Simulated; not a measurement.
# Er2Ni2O6, a composed functional: a self-consistent calculation at fixed positions

Program: an electronic-structure code (development build), plane waves with its own PAW datasets. The cell is a known structure type with other elements put in, at an estimated volume. It was generated, and needn't be a real material.

## Input

Lengths are in Å, energies in eV and positions fractional. Keys for the starting density, mixing and convergence are left out.

```yaml
crystal:
  lattice:
    - [2.69132652, 1.55383814, 4.31418465]
    - [-2.69132652, 1.55383814, 4.31418465]
    - [0.0, -3.10767527, 4.31418465]
  atoms:
    - { symbol: Er, position: [0.25, 0.25, 0.25] }
    - { symbol: Er, position: [0.75, 0.75, 0.75] }
    - { symbol: Ni, position: [0.0, 0.0, 0.0] }
    - { symbol: Ni, position: [0.5, 0.5, 0.5] }
    - { symbol: O, position: [0.6942, 0.8058, 0.25] }
    - { symbol: O, position: [0.25, 0.6942, 0.8058] }
    - { symbol: O, position: [0.8058, 0.25, 0.6942] }
    - { symbol: O, position: [0.3058, 0.1942, 0.75] }
    - { symbol: O, position: [0.75, 0.3058, 0.1942] }
    - { symbol: O, position: [0.1942, 0.75, 0.3058] }
kpoints:
  mp_grid: { grid: [4, 4, 4], shift: [0.0, 0.0, 0.0] }
magnetization:
  spin_polarized: false
scf:
  occupations: { method: fermi_dirac }
  lower_state_search: "off"
hamiltonian:
  pseudopotentials: { kind: paw }
  xc: { exchange: b88, correlation: pbe }
basis:
  ecutwfc: 420
```

## Result

- Free energy: -39348.0327 eV per cell, -3934.8033 eV per atom (its zero depends on the PAW datasets)
- Energy extrapolated to zero smearing: -39347.3857 eV per cell
- Valence electrons: 116
- k-points at the start of the run: 13
- Spin: not polarised

Electrons near each atom are the smooth valence density's integral over a sphere (radii in Å: Er 1.40, Ni 1.38, O 0.95). The spheres may overlap, only waves up to 11 Å⁻¹ are summed, and the values aren't ionic charges.

| Atom | Electrons |
|---|---|
| Er 1 | 19.86 |
| Er 2 | 19.86 |
| Ni 3 | 18.70 |
| Ni 4 | 18.70 |
| O 5 | 5.66 |
| O 6 | 5.66 |
| O 7 | 5.66 |
| O 8 | 5.66 |
| O 9 | 5.66 |
| O 10 | 5.66 |

Long-wave Fourier components of the smooth valence density, as the integral over the cell of the density times exp(-iG·r), in electrons:

| h k l | d, Å | Re | Im |
|---|---|---|---|
| 0 1 1 | 3.782 | 5.34 | 0.00 |
| 1 0 1 | 3.782 | 5.34 | 0.00 |
| 1 1 0 | 3.782 | 5.34 | 0.00 |
| 0 1 -1 | 2.691 | 43.0 | 0.00 |
| 1 0 -1 | 2.691 | 43.0 | 0.00 |
| 1 -1 0 | 2.691 | 43.0 | 0.00 |
| 1 1 2 | 2.658 | 44.7 | 0.00 |
| 1 2 1 | 2.658 | 44.7 | 0.00 |
| 2 1 1 | 2.658 | 44.7 | 0.00 |
| 0 1 2 | 2.283 | -9.54 | 0.00 |
| 1 0 2 | 2.283 | 9.54 | 0.00 |
| 0 2 1 | 2.283 | 9.54 | 0.00 |
| 1 2 0 | 2.283 | -9.54 | 0.00 |
| 2 0 1 | 2.283 | -9.54 | 0.00 |

This state isn't known to be the ground state. Spin polarisation was switched off, and a magnetic state may lie much lower.
